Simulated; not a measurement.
# Tl4Pb2Hf2S8, PBE: a self-consistent calculation at fixed positions

Program: an electronic-structure code (development build), plane waves with its own PAW datasets. The cell is a slab in vacuum. It was generated, and needn't be a real material.

## Input

Lengths are in Å, energies in eV and positions fractional. Keys for the starting density, mixing and convergence are left out.

```yaml
crystal:
  lattice:
    - [8.787834, 0.0, 0.0]
    - [1.936661, 6.476124, 0.0]
    - [0.0, 0.0, 24.67579176]
  atoms:
    - { symbol: Tl, position: [0.702914, 0.722809, 0.47646354] }
    - { symbol: Tl, position: [0.969817, 0.587734, 0.62599536] }
    - { symbol: Tl, position: [0.583862, 0.206203, 0.40384094] }
    - { symbol: Tl, position: [0.826455, 0.184779, 0.55125925] }
    - { symbol: Pb, position: [0.444898, 0.620094, 0.62660514] }
    - { symbol: Pb, position: [0.340824, 0.140592, 0.55126288] }
    - { symbol: Hf, position: [0.206903, 0.699621, 0.47214784] }
    - { symbol: Hf, position: [0.079958, 0.214197, 0.40026367] }
    - { symbol: S, position: [0.348685, 0.956105, 0.44376585] }
    - { symbol: S, position: [0.069388, 0.435684, 0.50305689] }
    - { symbol: S, position: [0.940566, 0.973191, 0.44092627] }
    - { symbol: S, position: [0.252191, 0.475806, 0.38043966] }
    - { symbol: S, position: [0.483897, 0.431748, 0.50927097] }
    - { symbol: S, position: [0.171296, 0.83523, 0.56661057] }
    - { symbol: S, position: [0.833273, 0.447903, 0.37339486] }
    - { symbol: S, position: [0.641401, 0.912832, 0.60529121] }
kpoints:
  mp_grid: { grid: [2, 3, 1], shift: [0.5, 0.0, 0.0] }
magnetization:
  spin_polarized: false
scf:
  occupations: { method: fermi_dirac }
hamiltonian:
  pseudopotentials: { kind: paw }
  xc: pbe
basis:
  ecutwfc: 420
```

## Result

- Free energy: -108258.5853 eV per cell, -6766.1616 eV per atom (its zero depends on the PAW datasets)
- Energy extrapolated to zero smearing: -108258.5768 eV per cell
- Valence electrons: 180
- k-points at the start of the run: 3
- Spin: not polarised

Electrons near each atom are the smooth valence density's integral over a sphere (radii in Å: Tl 1.40, Pb 1.40, Hf 1.40, S 1.32). The spheres may overlap, only waves up to 11 Å⁻¹ are summed, and the values aren't ionic charges.

| Atom | Electrons |
|---|---|
| Tl 1 | 11.15 |
| Tl 2 | 11.12 |
| Tl 3 | 11.15 |
| Tl 4 | 11.13 |
| Pb 5 | 11.79 |
| Pb 6 | 11.87 |
| Hf 7 | 23.85 |
| Hf 8 | 23.79 |
| S 9 | 5.35 |
| S 10 | 5.29 |
| S 11 | 5.33 |
| S 12 | 5.24 |
| S 13 | 5.23 |
| S 14 | 5.32 |
| S 15 | 5.26 |
| S 16 | 5.10 |

Long-wave Fourier components of the smooth valence density, as its integral over the cell times exp(-iG·r), in electrons:

| h k l | d, Å | Re | Im |
|---|---|---|---|
| 0 0 1 | 24.676 | -155 | -7.52 |
| 0 0 2 | 12.338 | 93.6 | 15.1 |
| 1 0 0 | 8.419 | 15.7 | -26.6 |
| 0 0 3 | 8.225 | -25.6 | -21.0 |
| 1 0 1 | 7.968 | -19.2 | 12.9 |
| 1 0 -1 | 7.968 | -7.04 | 36.7 |
| 1 0 2 | 6.955 | 17.1 | -1.38 |
| 1 0 -2 | 6.955 | -4.07 | -38.5 |
| 0 1 0 | 6.476 | -9.54 | -2.84 |
| 0 1 1 | 6.264 | -16.6 | -4.39 |
| 0 1 -1 | 6.264 | 26.6 | 5.74 |
| 0 0 4 | 6.169 | -20.1 | 22.4 |
| 1 1 0 | 6.037 | 5.99 | -4.36 |
| 1 0 3 | 5.884 | -11.1 | -4.13 |

This state isn't known to be the ground state.
